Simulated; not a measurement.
# GaCl, Hartree-Fock: a self-consistent calculation at fixed positions

Program: an electronic-structure code (development build), plane waves with its own PAW datasets. The cell is a known structure type with other elements put in, at an estimated volume. It was generated, and needn't be a real material.

## Input

Lengths are in Å, energies in eV and positions fractional. Keys for the starting density, mixing and convergence are left out.

```yaml
crystal:
  lattice:
    - [3.600899, 0.0, 0.0]
    - [0.0, 3.600899, 0.0]
    - [0.0, 0.0, 3.600899]
  atoms:
    - { symbol: Ga, position: [0.0, 0.0, 0.0] }
    - { symbol: Cl, position: [0.5, 0.5, 0.5] }
kpoints:
  mp_grid: { grid: [3, 3, 3], shift: [0, 0, 0] }
magnetization:
  spin_polarized: false
scf:
  occupations: { method: fermi_dirac }
hamiltonian:
  pseudopotentials: { kind: paw }
  xc: hf
basis:
  ecutwfc: 420
```

## Result

The hybrid ran on the mesh above. Its free energy and density were then corrected to a 5×5×5 mesh, by adding the change that a PBE run showed between the two meshes.

- Free energy: -4810.7657 eV per cell, -2405.3828 eV per atom (its zero depends on the PAW datasets)
- Valence electrons: 20
- k-points at the start of the run: 4
- Spin: not polarised

Electrons near each atom are the smooth valence density's integral over a sphere (radii in Å: Ga 1.40, Cl 1.28). The spheres may overlap, only waves up to 11 Å⁻¹ are summed, and the values aren't ionic charges.

| Atom | Electrons |
|---|---|
| Ga 1 | 11.35 |
| Cl 2 | 6.30 |

Long-wave Fourier components of the smooth valence density, as the integral over the cell of the density times exp(-iG·r), in electrons:

| h k l | d, Å | Re | Im |
|---|---|---|---|
| 0 0 1 | 3.601 | 5.34 | 0.00 |
| 0 1 0 | 3.601 | 5.34 | 0.00 |
| 1 0 0 | 3.601 | 5.34 | 0.00 |
| 0 1 1 | 2.546 | 11.0 | 0.00 |
| 0 1 -1 | 2.546 | 11.0 | 0.00 |
| 1 0 1 | 2.546 | 11.0 | 0.00 |
| 1 0 -1 | 2.546 | 11.0 | 0.00 |
| 1 1 0 | 2.546 | 11.0 | 0.00 |
| 1 -1 0 | 2.546 | 11.0 | 0.00 |
| 1 1 1 | 2.079 | 5.76 | 0.00 |
| 1 1 -1 | 2.079 | 5.76 | 0.00 |
| 1 -1 1 | 2.079 | 5.76 | 0.00 |
| 1 -1 -1 | 2.079 | 5.76 | 0.00 |
| 0 0 2 | 1.800 | 7.32 | 0.00 |

A later search on this cell and these settings reached a state 13 meV per atom lower, so the state above isn't the ground state.
